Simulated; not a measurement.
# O8Pd2Bi2, LDA: a self-consistent calculation at fixed positions

Program: an electronic-structure code (development build), plane waves with its own PAW datasets. The cell is a known structure type with other elements put in, at an estimated volume. It was generated, and needn't be a real material.

## Input

Lengths are in Å, energies in eV and positions fractional. Keys for the starting density, mixing and convergence are left out.

```yaml
crystal:
  lattice:
    - [3.84803549, 0.0, 0.0]
    - [1.92401825, -7.4745513, 0.0]
    - [0.0, 0.0, -5.54702484]
  atoms:
    - { symbol: O, position: [0.188, 0.624, 0.515] }
    - { symbol: O, position: [0.812, 0.376, 0.015] }
    - { symbol: O, position: [0.812, 0.376, 0.485] }
    - { symbol: O, position: [0.188, 0.624, 0.985] }
    - { symbol: Pd, position: [0.0839, 0.8322, 0.75] }
    - { symbol: Pd, position: [0.9161, 0.1678, 0.25] }
    - { symbol: Bi, position: [0.312, 0.376, 0.75] }
    - { symbol: Bi, position: [0.688, 0.624, 0.25] }
    - { symbol: O, position: [0.591, 0.818, 0.75] }
    - { symbol: O, position: [0.409, 0.182, 0.25] }
    - { symbol: O, position: [0.0, 0.0, 0.0] }
    - { symbol: O, position: [0.0, 0.0, 0.5] }
kpoints:
  mp_grid: { grid: [5, 3, 3], shift: [0.5, 0.0, 0.0] }
magnetization:
  spin_polarized: false
scf:
  occupations: { method: fermi_dirac }
  lower_state_search: "off"
hamiltonian:
  pseudopotentials: { kind: paw }
  xc: lda
basis:
  ecutwfc: 420
```

## Result

- Free energy: -42288.0564 eV per cell, -3524.0047 eV per atom (its zero depends on the PAW datasets)
- Energy extrapolated to zero smearing: -42287.8670 eV per cell
- Valence electrons: 114
- k-points at the start of the run: 16
- Spin: not polarised

Electrons near each atom are the smooth valence density's integral over a sphere (radii in Å: O 0.95, Pd 1.40, Bi 1.40). The spheres may overlap, only waves up to 11 Å⁻¹ are summed, and the values aren't ionic charges.

| Atom | Electrons |
|---|---|
| O 1 | 5.60 |
| O 2 | 5.60 |
| O 3 | 5.60 |
| O 4 | 5.60 |
| Pd 5 | 18.21 |
| Pd 6 | 18.21 |
| Bi 7 | 12.63 |
| Bi 8 | 12.63 |
| O 9 | 5.58 |
| O 10 | 5.58 |
| O 11 | 5.64 |
| O 12 | 5.64 |

Long-wave Fourier components of the smooth valence density, as its integral over the cell times exp(-iG·r), in electrons:

| h k l | d, Å | Re | Im |
|---|---|---|---|
| 0 1 0 | 7.475 | -2.44 | 0.00 |
| 0 1 1 | 4.454 | -20.7 | 0.00 |
| 0 1 -1 | 4.454 | 20.7 | 0.00 |
| 0 2 0 | 3.737 | -9.55 | 0.00 |
| 1 0 0 | 3.727 | 24.4 | 0.00 |
| 1 1 0 | 3.727 | 24.4 | 0.00 |
| 0 2 1 | 3.099 | -41.1 | 0.00 |
| 0 2 -1 | 3.099 | 41.1 | 0.00 |
| 1 0 1 | 3.093 | 23.3 | 0.00 |
| 1 0 -1 | 3.093 | -23.3 | 0.00 |
| 1 1 1 | 3.093 | -23.3 | 0.00 |
| 1 1 -1 | 3.093 | 23.3 | 0.00 |
| 1 2 0 | 3.046 | 8.07 | 0.00 |
| 1 -1 0 | 3.046 | 8.07 | 0.00 |

This state isn't known to be the ground state.
